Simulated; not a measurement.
# Zn2, r2SCAN: a self-consistent calculation at fixed positions

Program: an electronic-structure code (development build), plane waves with its own PAW datasets. The cell is a known structure type with other elements put in, at an estimated volume. It was generated, and needn't be a real material.

## Input

Lengths are in Å, energies in eV and positions fractional. Keys for the starting density, mixing and convergence are left out.

```yaml
crystal:
  lattice:
    - [3.160398, 0.0, 0.0]
    - [-1.580199, 2.736986, 0.0]
    - [0.0, 0.0, 5.131552]
  atoms:
    - { symbol: Zn, position: [0.33333, 0.66667, 0.25] }
    - { symbol: Zn, position: [0.66666, 0.33333, 0.75] }
kpoints:
  mp_grid: { grid: [7, 7, 4], shift: [0.0, 0.0, 0.0] }
magnetization:
  spin_polarized: false
scf:
  occupations: { method: fermi_dirac }
  lower_state_search: "off"
hamiltonian:
  pseudopotentials: { kind: paw }
  xc: r2scan
basis:
  ecutwfc: 500
```

## Result

- Free energy: -6650.3720 eV per cell, -3325.1860 eV per atom (its zero depends on the PAW datasets)
- Energy extrapolated to zero smearing: -6650.3629 eV per cell
- Valence electrons: 24
- k-points at the start of the run: 24
- Spin: not polarised

Electrons near each atom are the smooth valence density's integral over a sphere (radii in Å: Zn 1.40). The spheres may overlap, only waves up to 11 Å⁻¹ are summed, and the values aren't ionic charges.

| Atom | Electrons |
|---|---|
| Zn 1 | 10.92 |
| Zn 2 | 10.92 |

Long-wave Fourier components of the smooth valence density, as its integral over the cell times exp(-iG·r), in electrons:

| h k l | d, Å | Re | Im |
|---|---|---|---|
| 0 1 0 | 2.737 | -7.97 | 0.00 |
| 1 0 0 | 2.737 | -7.97 | 0.00 |
| 1 -1 0 | 2.737 | -7.97 | 0.00 |
| 0 0 2 | 2.566 | -15.3 | 0.00 |
| 1 0 1 | 2.415 | -12.7 | 0.00 |
| 1 0 -1 | 2.415 | 12.7 | 0.00 |
| 1 -1 1 | 2.415 | 12.7 | 0.00 |
| 1 -1 -1 | 2.415 | -12.7 | 0.00 |
| 0 1 1 | 2.415 | 12.7 | 0.00 |
| 0 1 -1 | 2.415 | -12.7 | 0.00 |
| 1 0 2 | 1.872 | 6.09 | 0.00 |
| 1 0 -2 | 1.872 | 6.09 | 0.00 |
| 1 -1 2 | 1.872 | 6.09 | 0.00 |
| 1 -1 -2 | 1.872 | 6.09 | 0.00 |

This state isn't known to be the ground state.
